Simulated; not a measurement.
# B2Sm2, PBE +U: a self-consistent calculation at fixed positions

Program: an electronic-structure code (development build), plane waves with its own PAW datasets. The cell is a known structure type with other elements put in, at an estimated volume. It was generated, and needn't be a real material.

## Input

Lengths are in Å, energies in eV and positions fractional. Keys for the starting density, mixing and convergence are left out.

```yaml
crystal:
  lattice:
    - [3.31738908, 3.31738908, 0.0]
    - [3.31738908, -3.31738908, 0.0]
    - [0.0, 0.0, 3.31738908]
  atoms:
    - { symbol: B, position: [0.0, 0.5, 0.5] }
    - { symbol: B, position: [0.5, 0.0, 0.5] }
    - { symbol: Sm, position: [0.0, 0.0, 0.0], spin: 5.0 }
    - { symbol: Sm, position: [0.5, 0.5, 0.0], spin: 5.0 }
kpoints:
  mp_grid: { grid: [4, 4, 5], shift: [0.5, 0.5, 0.0] }
magnetization:
  spin_polarized: true
scf:
  occupations: { method: fermi_dirac }
hamiltonian:
  pseudopotentials: { kind: paw }
  xc: pbe
  hubbard:
    projectors: atomic
    sites: [{ species: Sm, l: f, u: 3.28, j: 0.67 }]
basis:
  ecutwfc: 420
```

## Result

- Free energy: -16797.9730 eV per cell, -4199.4933 eV per atom (its zero depends on the PAW datasets)
- Energy extrapolated to zero smearing: -16797.8898 eV per cell
- Valence electrons: 38
- k-points at the start of the run: 40 (the crystal's symmetry wasn't imposed)
- Spin: collinear
- Total spin moment of the cell: about 11.2 μB

Electrons near each atom are the smooth valence density's integral over a sphere (radii in Å: B 1.15, Sm 1.40). The spheres may overlap, only waves up to 11 Å⁻¹ are summed, and the values aren't ionic charges. The spin moments are the program's own, from other spheres that don't overlap.

| Atom | Electrons | Spin moment, μB |
|---|---|---|
| B 1 | 2.37 | -0.02 |
| B 2 | 2.38 | -0.01 |
| Sm 3 | 13.81 | 5.39 |
| Sm 4 | 13.81 | 5.40 |

Long-wave Fourier components of the smooth valence density, as its integral over the cell times exp(-iG·r), in electrons:

| h k l | d, Å | Re | Im |
|---|---|---|---|
| 1 1 0 | 3.317 | 15.8 | 0.00 |
| 0 0 1 | 3.317 | 15.8 | 0.00 |
| 1 -1 0 | 3.317 | 15.8 | 0.00 |
| 0 2 0 | 2.346 | 14.5 | 0.00 |
| 1 1 1 | 2.346 | 14.5 | 0.00 |
| 1 1 -1 | 2.346 | 14.5 | 0.00 |
| 1 -1 1 | 2.346 | 14.5 | 0.00 |
| 1 -1 -1 | 2.346 | 14.5 | 0.00 |
| 2 0 0 | 2.346 | 14.5 | 0.00 |
| 0 2 1 | 1.915 | 9.04 | 0.00 |
| 0 2 -1 | 1.915 | 9.04 | 0.00 |
| 2 0 1 | 1.915 | 9.04 | 0.00 |
| 2 0 -1 | 1.915 | 9.04 | 0.00 |
| 1 2 1 | 1.773 | -0.03 | 0.00 |

This state isn't known to be the ground state. An open f shell has many self-consistent states, and a run often ends in a higher one.
